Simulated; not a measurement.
# Ca4Cd2As4, r2SCAN: a self-consistent calculation at fixed positions

Program: an electronic-structure code (development build), plane waves with its own PAW datasets. The cell is strained, with displaced atoms. It was generated, and needn't be a real material.

## Input

Lengths are in Å, energies in eV and positions fractional. Keys for the starting density, mixing and convergence are left out.

```yaml
crystal:
  lattice:
    - [4.169218, 6.0e-06, -0.00277]
    - [2.084598, -7.953025, 0.010274]
    - [0.004583, 0.010089, -6.898958]
  atoms:
    - { symbol: Ca, position: [0.293177, 0.41803, 0.423208] }
    - { symbol: Ca, position: [0.742335, 0.609516, 0.881878] }
    - { symbol: Ca, position: [0.454064, 0.049612, 0.783934] }
    - { symbol: Ca, position: [0.479686, 0.907486, 0.232792] }
    - { symbol: Cd, position: [0.058584, 0.790383, 0.570004] }
    - { symbol: Cd, position: [0.924711, 0.192761, 0.102237] }
    - { symbol: As, position: [0.004283, 0.871186, 0.00843] }
    - { symbol: As, position: [0.938733, 0.153561, 0.500733] }
    - { symbol: As, position: [0.255783, 0.36296, 0.040242] }
    - { symbol: As, position: [0.636816, 0.616606, 0.499299] }
kpoints:
  mp_grid: { grid: [5, 3, 3], shift: [0.5, 0.5, 0.5] }
magnetization:
  spin_polarized: false
scf:
  occupations: { method: fermi_dirac, width: 0.05 }
  lower_state_search: "off"
hamiltonian:
  pseudopotentials: { kind: paw }
  xc: r2scan
basis:
  ecutwfc: 500
```

## Result

- Free energy: -43289.0222 eV per cell, -4328.9022 eV per atom (its zero depends on the PAW datasets)
- Energy extrapolated to zero smearing: -43289.0222 eV per cell
- Valence electrons: 140
- k-points at the start of the run: 23
- Spin: not polarised

Electrons near each atom are the smooth valence density's integral over a sphere (radii in Å: Ca 1.40, Cd 1.40, As 1.40). The spheres may overlap, only waves up to 11 Å⁻¹ are summed, and the values aren't ionic charges.

| Atom | Electrons |
|---|---|
| Ca 1 | 8.65 |
| Ca 2 | 8.54 |
| Ca 3 | 8.51 |
| Ca 4 | 8.65 |
| Cd 5 | 18.91 |
| Cd 6 | 19.07 |
| As 7 | 14.38 |
| As 8 | 14.12 |
| As 9 | 14.45 |
| As 10 | 14.44 |

Long-wave Fourier components of the smooth valence density, as its integral over the cell times exp(-iG·r), in electrons:

| h k l | d, Å | Re | Im |
|---|---|---|---|
| 0 1 0 | 7.953 | 10.7 | 1.27 |
| 0 0 1 | 6.899 | -0.91 | -5.71 |
| 0 1 -1 | 5.219 | 24.9 | -18.9 |
| 0 1 1 | 5.204 | -9.33 | -19.2 |
| 1 1 0 | 4.033 | 12.3 | -2.84 |
| 1 0 0 | 4.033 | 27.9 | 0.10 |
| 0 2 0 | 3.977 | -17.6 | -0.50 |
| 1 0 1 | 3.485 | 2.48 | -5.56 |
| 1 1 1 | 3.482 | -18.1 | -0.25 |
| 1 1 -1 | 3.481 | -4.79 | 8.57 |
| 1 0 -1 | 3.479 | 7.87 | -2.51 |
| 0 2 -1 | 3.450 | -7.73 | 16.3 |
| 0 0 2 | 3.450 | 48.6 | -19.2 |
| 0 2 1 | 3.441 | 13.1 | 22.9 |

This state isn't known to be the ground state.
